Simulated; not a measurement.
# O2N4H8C2, r2SCAN: a self-consistent calculation at fixed positions

Program: an electronic-structure code (development build), plane waves with its own PAW datasets. The cell matches entry 1566516 of the Crystallography Open Database, at 0.966 times its volume per atom.

## Input

Lengths are in Å, energies in eV and positions fractional. Keys for the starting density, mixing and convergence are left out.

```yaml
crystal:
  lattice:
    - [5.51445488, 0.0, 0.0]
    - [0.0, 5.51445488, 0.0]
    - [0.0, 0.0, 4.63261663]
  atoms:
    - { symbol: O, position: [0.0, 0.5, 0.59624] }
    - { symbol: O, position: [0.5, 0.0, 0.40376] }
    - { symbol: "N", position: [0.14478, 0.64478, 0.17851] }
    - { symbol: "N", position: [0.64478, 0.85522, 0.82149] }
    - { symbol: "N", position: [0.85522, 0.35522, 0.17851] }
    - { symbol: "N", position: [0.35522, 0.14478, 0.82149] }
    - { symbol: H, position: [0.2546, 0.7546, 0.2852] }
    - { symbol: H, position: [0.7546, 0.7454, 0.7148] }
    - { symbol: H, position: [0.7454, 0.2454, 0.2852] }
    - { symbol: H, position: [0.2454, 0.2546, 0.7148] }
    - { symbol: H, position: [0.1426, 0.6426, 0.9653] }
    - { symbol: H, position: [0.6426, 0.8574, 0.0347] }
    - { symbol: H, position: [0.8574, 0.3574, 0.9653] }
    - { symbol: H, position: [0.3574, 0.1426, 0.0347] }
    - { symbol: C, position: [0.0, 0.5, 0.32826] }
    - { symbol: C, position: [0.5, 0.0, 0.67174] }
kpoints:
  mp_grid: { grid: [3, 3, 4], shift: [0.0, 0.0, 0.5] }
magnetization:
  spin_polarized: false
scf:
  occupations: { method: fermi_dirac }
  lower_state_search: "off"
hamiltonian:
  pseudopotentials: { kind: paw }
  xc: r2scan
basis:
  ecutwfc: 500
```

## Result

- Free energy: -3310.6835 eV per cell, -206.9177 eV per atom (its zero depends on the PAW datasets)
- Energy extrapolated to zero smearing: -3310.6835 eV per cell
- Valence electrons: 48
- k-points at the start of the run: 6
- Spin: not polarised

Electrons near each atom are the smooth valence density's integral over a sphere (radii in Å: O 0.95, N 1.02, H 0.66, C 1.06). The spheres may overlap, only waves up to 11 Å⁻¹ are summed, and the values aren't ionic charges.

| Atom | Electrons |
|---|---|
| O 1 | 6.04 |
| O 2 | 6.04 |
| N 3 | 5.74 |
| N 4 | 5.74 |
| N 5 | 5.74 |
| N 6 | 5.74 |
| H 7 | 1.00 |
| H 8 | 1.00 |
| H 9 | 1.00 |
| H 10 | 1.00 |
| H 11 | 1.00 |
| H 12 | 1.00 |
| H 13 | 1.00 |
| H 14 | 1.00 |
| C 15 | 5.79 |
| C 16 | 5.79 |

Long-wave Fourier components of the smooth valence density, as its integral over the cell times exp(-iG·r), in electrons:

| h k l | d, Å | Re | Im |
|---|---|---|---|
| 0 0 1 | 4.633 | -1.82 | 0.00 |
| 1 1 0 | 3.899 | -22.5 | 0.00 |
| 1 -1 0 | 3.899 | -22.5 | 0.00 |
| 0 1 1 | 3.547 | 0.00 | 6.85 |
| 0 1 -1 | 3.547 | 0.00 | -6.85 |
| 1 0 1 | 3.547 | 0.00 | -6.85 |
| 1 0 -1 | 3.547 | 0.00 | 6.85 |
| 1 1 1 | 2.983 | 6.30 | -9.66 |
| 1 1 -1 | 2.983 | 6.30 | 9.66 |
| 1 -1 1 | 2.983 | 6.30 | 9.66 |
| 1 -1 -1 | 2.983 | 6.30 | -9.66 |
| 0 2 0 | 2.757 | 6.63 | 0.00 |
| 2 0 0 | 2.757 | 6.63 | 0.00 |
| 1 2 0 | 2.466 | -10.3 | 0.00 |

This state isn't known to be the ground state.
